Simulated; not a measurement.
# KO2Mo, HSE06: a self-consistent calculation at fixed positions

Program: an electronic-structure code (development build), plane waves with its own PAW datasets. The cell is a known structure type with other elements put in, then strained and with its atoms displaced. It was generated, and needn't be a real material.

## Input

Lengths are in Å, energies in eV and positions fractional. Keys for the starting density, mixing and convergence are left out.

```yaml
crystal:
  lattice:
    - [3.101379, -0.037391, 0.037534]
    - [-1.583071, 2.686639, -0.052151]
    - [-1.48795, 0.83249, 6.149633]
  atoms:
    - { symbol: K, position: [0.059554, 0.028083, 0.002297], spin: 0.0 }
    - { symbol: O, position: [0.24591, 0.811188, 0.672945], spin: 0.0 }
    - { symbol: O, position: [0.789147, 0.195613, 0.318462], spin: 0.0 }
    - { symbol: Mo, position: [0.457024, 0.526471, 0.495796], spin: 2.0 }
kpoints:
  mp_grid: { grid: [7, 7, 3], shift: [0, 0, 0] }
magnetization:
  spin_polarized: true
scf:
  occupations: { method: fermi_dirac }
hamiltonian:
  pseudopotentials: { kind: paw }
  xc: hse06
basis:
  ecutwfc: 420
```

## Result

- Free energy: -7631.0279 eV per cell, -1907.7570 eV per atom (its zero depends on the PAW datasets)
- Energy extrapolated to zero smearing: -7631.0274 eV per cell
- Valence electrons: 35
- k-points at the start of the run: 74
- Spin: collinear
- Total spin moment of the cell: about 1.0 μB

Electrons near each atom are the smooth valence density's integral over a sphere (radii in Å: K 1.40, O 0.95, Mo 1.40). The spheres may overlap, only waves up to 11 Å⁻¹ are summed, and the values aren't ionic charges. The spin moments are the program's own, from other spheres that don't overlap.

| Atom | Electrons | Spin moment, μB |
|---|---|---|
| K 1 | 7.96 | 0.00 |
| O 2 | 5.80 | 0.05 |
| O 3 | 5.83 | 0.05 |
| Mo 4 | 13.15 | 0.52 |

Long-wave Fourier components of the smooth valence density, as its integral over the cell times exp(-iG·r), in electrons:

| h k l | d, Å | Re | Im |
|---|---|---|---|
| 0 0 1 | 6.177 | -9.35 | -0.55 |
| 0 0 2 | 3.088 | 7.25 | -0.04 |
| 1 -1 -1 | 2.667 | -2.15 | -3.49 |
| 0 1 0 | 2.649 | 0.71 | 0.26 |
| 1 0 0 | 2.629 | -1.19 | -3.51 |
| 1 -1 0 | 2.623 | 3.12 | 2.61 |
| 0 1 1 | 2.546 | 2.56 | -1.76 |
| 1 0 -1 | 2.545 | 2.66 | 1.11 |
| 0 1 -1 | 2.336 | 14.4 | -1.94 |
| 1 0 1 | 2.310 | 14.9 | -0.29 |
| 1 -1 -2 | 2.305 | 15.5 | 0.51 |
| 1 -1 1 | 2.222 | 4.37 | -3.48 |
| 1 0 -2 | 2.149 | 2.83 | -3.01 |
| 0 1 2 | 2.140 | 1.71 | 0.02 |

A later search on this cell and these settings reached a state 75 meV per atom lower, so the state above isn't the ground state.
